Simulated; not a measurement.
# V4Zr2, a composed functional: a self-consistent calculation at fixed positions

Program: an electronic-structure code (development build), plane waves with its own PAW datasets. The cell matches entry 1540829 of the Crystallography Open Database, at 1.018 times its volume per atom.

## Input

Lengths are in Å, energies in eV and positions fractional. Keys for the starting density, mixing and convergence are left out.

```yaml
crystal:
  lattice:
    - [0.0, 3.731685, 3.731685]
    - [3.731685, 0.0, 3.731685]
    - [3.731685, 3.731685, 0.0]
  atoms:
    - { symbol: V, position: [0.625, 0.625, 0.625] }
    - { symbol: V, position: [0.125, 0.625, 0.625] }
    - { symbol: V, position: [0.625, 0.625, 0.125] }
    - { symbol: V, position: [0.625, 0.125, 0.625] }
    - { symbol: Zr, position: [0.0, 0.0, 0.0] }
    - { symbol: Zr, position: [0.25, 0.25, 0.25] }
kpoints:
  mp_grid: { grid: [4, 4, 4], shift: [0.0, 0.0, 0.0] }
magnetization:
  spin_polarized: false
scf:
  occupations: { method: fermi_dirac }
  lower_state_search: "off"
hamiltonian:
  pseudopotentials: { kind: paw }
  xc: { exchange: slater, correlation: lda }
basis:
  ecutwfc: 420
```

## Result

- Free energy: -19596.1242 eV per cell, -3266.0207 eV per atom (its zero depends on the PAW datasets)
- Energy extrapolated to zero smearing: -19595.9136 eV per cell
- Valence electrons: 76
- k-points at the start of the run: 8
- Spin: not polarised

Electrons near each atom are the smooth valence density's integral over a sphere (radii in Å: V 1.40, Zr 1.40). The spheres may overlap, only waves up to 11 Å⁻¹ are summed, and the values aren't ionic charges.

| Atom | Electrons |
|---|---|
| V 1 | 12.34 |
| V 2 | 12.34 |
| V 3 | 12.34 |
| V 4 | 12.34 |
| Zr 5 | 10.06 |
| Zr 6 | 10.06 |

Long-wave Fourier components of the smooth valence density, as its integral over the cell times exp(-iG·r), in electrons:

| h k l | d, Å | Re | Im |
|---|---|---|---|
| 0 0 1 | 4.309 | -6.30 | 6.30 |
| 0 1 0 | 4.309 | -6.30 | 6.30 |
| 1 0 0 | 4.309 | -6.30 | 6.30 |
| 1 1 1 | 4.309 | -6.30 | -6.30 |
| 0 1 -1 | 2.639 | 10.1 | 0.00 |
| 1 0 -1 | 2.639 | 10.1 | 0.00 |
| 1 1 2 | 2.639 | 10.1 | 0.00 |
| 1 2 1 | 2.639 | 10.1 | 0.00 |
| 1 -1 0 | 2.639 | 10.1 | 0.00 |
| 2 1 1 | 2.639 | 10.1 | 0.00 |
| 0 1 2 | 2.250 | 13.0 | 13.0 |
| 0 2 1 | 2.250 | 13.0 | 13.0 |
| 1 0 2 | 2.250 | 13.0 | 13.0 |
| 1 1 -1 | 2.250 | 13.0 | -13.0 |

This state isn't known to be the ground state.
